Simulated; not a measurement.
# Pt3BPr, revPBE: a self-consistent calculation at fixed positions

Program: an electronic-structure code (development build), plane waves with its own PAW datasets. The cell is strained, with displaced atoms. It was generated, and needn't be a real material.

## Input

Lengths are in Å, energies in eV and positions fractional. Keys for the starting density, mixing and convergence are left out.

```yaml
crystal:
  lattice:
    - [4.063176, 0.017156, -0.026059]
    - [0.017156, 4.134419, -0.031759]
    - [-0.033013, -0.040233, 5.098109]
  atoms:
    - { symbol: Pt, position: [0.055645, 0.503961, 0.494119] }
    - { symbol: Pt, position: [0.503892, 0.014616, 0.480878] }
    - { symbol: B, position: [0.506909, 0.475802, 0.672329] }
    - { symbol: Pr, position: [0.987893, 0.991878, 0.996583] }
    - { symbol: Pt, position: [0.542489, 0.490863, 0.062982] }
kpoints:
  mp_grid: { grid: [5, 4, 4], shift: [0.5, 0.0, 0.5] }
magnetization:
  spin_polarized: false
scf:
  occupations: { method: gaussian, width: 0.0972 }
  lower_state_search: "off"
hamiltonian:
  pseudopotentials: { kind: paw }
  xc: revpbe
basis:
  ecutwfc: 420
```

## Result

- Free energy: -44699.9297 eV per cell, -8939.9859 eV per atom (its zero depends on the PAW datasets)
- Energy extrapolated to zero smearing: -44699.8806 eV per cell
- Valence electrons: 70
- k-points at the start of the run: 40
- Spin: not polarised

Electrons near each atom are the smooth valence density's integral over a sphere (radii in Å: Pt 1.40, B 1.15, Pr 1.40). The spheres may overlap, only waves up to 11 Å⁻¹ are summed, and the values aren't ionic charges.

| Atom | Electrons |
|---|---|
| Pt 1 | 17.08 |
| Pt 2 | 17.04 |
| B 3 | 3.18 |
| Pr 4 | 10.48 |
| Pt 5 | 17.23 |

Long-wave Fourier components of the smooth valence density, as its integral over the cell times exp(-iG·r), in electrons:

| h k l | d, Å | Re | Im |
|---|---|---|---|
| 0 0 1 | 5.097 | -7.67 | -5.87 |
| 0 1 0 | 4.134 | -7.58 | -1.59 |
| 1 0 0 | 4.063 | -7.87 | -0.03 |
| 0 1 -1 | 3.235 | -3.62 | -1.64 |
| 1 0 -1 | 3.197 | -3.91 | 2.97 |
| 0 1 1 | 3.187 | -3.99 | 2.79 |
| 1 0 1 | 3.158 | -1.97 | 10.9 |
| 1 1 0 | 2.910 | -3.41 | 3.77 |
| 1 -1 0 | 2.886 | -3.94 | -0.80 |
| 1 1 -1 | 2.549 | 30.0 | -4.66 |
| 0 0 2 | 2.549 | 28.1 | -4.27 |
| 1 -1 1 | 2.513 | 28.0 | -5.66 |
| 1 -1 -1 | 2.509 | 29.7 | -3.78 |
| 1 1 1 | 2.505 | 28.2 | -6.63 |

This state isn't known to be the ground state.
